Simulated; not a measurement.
# B6, a composed functional: a self-consistent calculation at fixed positions

Program: an electronic-structure code (development build), plane waves with its own PAW datasets. The cell is a crystal's, with a point defect. It was generated, and needn't be a real material.

## Input

Lengths are in Å, energies in eV and positions fractional. Keys for the starting density, mixing and convergence are left out.

```yaml
crystal:
  lattice:
    - [4.214879, 0.038281, 0.136426]
    - [0.038281, 4.371538, -0.094254]
    - [0.136426, -0.094254, 4.32138]
  atoms:
    - { symbol: B, position: [0.216365, 0.511844, 0.49964] }
    - { symbol: B, position: [0.493505, 0.204779, 0.4998] }
    - { symbol: B, position: [0.800632, 0.500204, 0.503834] }
    - { symbol: B, position: [0.510032, 0.794198, 0.498878] }
    - { symbol: B, position: [0.499083, 0.493044, 0.211269] }
    - { symbol: B, position: [0.501721, 0.495679, 0.790204] }
kpoints:
  mp_grid: { grid: [4, 4, 4], shift: [0.5, 0.5, 0.5] }
magnetization:
  spin_polarized: false
scf:
  occupations: { method: fermi_dirac }
  lower_state_search: "off"
hamiltonian:
  pseudopotentials: { kind: paw }
  xc: { exchange: r2scan, correlation: pbe }
basis:
  ecutwfc: 500
```

## Result

- Free energy: -935.8133 eV per cell, -155.9689 eV per atom (its zero depends on the PAW datasets)
- Energy extrapolated to zero smearing: -935.7641 eV per cell
- Valence electrons: 18
- k-points at the start of the run: 32
- Spin: not polarised

Electrons near each atom are the smooth valence density's integral over a sphere (radii in Å: B 1.15). The spheres may overlap, only waves up to 11 Å⁻¹ are summed, and the values aren't ionic charges.

| Atom | Electrons |
|---|---|
| B 1 | 3.40 |
| B 2 | 3.20 |
| B 3 | 3.26 |
| B 4 | 3.22 |
| B 5 | 3.25 |
| B 6 | 3.24 |

Long-wave Fourier components of the smooth valence density, as its integral over the cell times exp(-iG·r), in electrons:

| h k l | d, Å | Re | Im |
|---|---|---|---|
| 0 1 0 | 4.368 | -7.06 | 0.02 |
| 0 0 1 | 4.312 | -7.11 | 0.03 |
| 1 0 0 | 4.208 | -6.90 | -0.02 |
| 0 1 -1 | 3.139 | 1.38 | -0.12 |
| 1 0 1 | 3.113 | 1.30 | 0.06 |
| 1 1 0 | 3.061 | 1.23 | 0.19 |
| 0 1 1 | 3.003 | 1.37 | -0.18 |
| 1 -1 0 | 3.001 | 1.33 | -0.06 |
| 1 0 -1 | 2.919 | 1.44 | 0.01 |
| 1 -1 1 | 2.556 | 1.67 | -0.08 |
| 1 1 1 | 2.515 | 1.66 | -0.05 |
| 1 1 -1 | 2.477 | 1.45 | -0.05 |
| 1 -1 -1 | 2.379 | 1.22 | -0.04 |
| 0 2 0 | 2.184 | 1.86 | -0.02 |

This state isn't known to be the ground state.
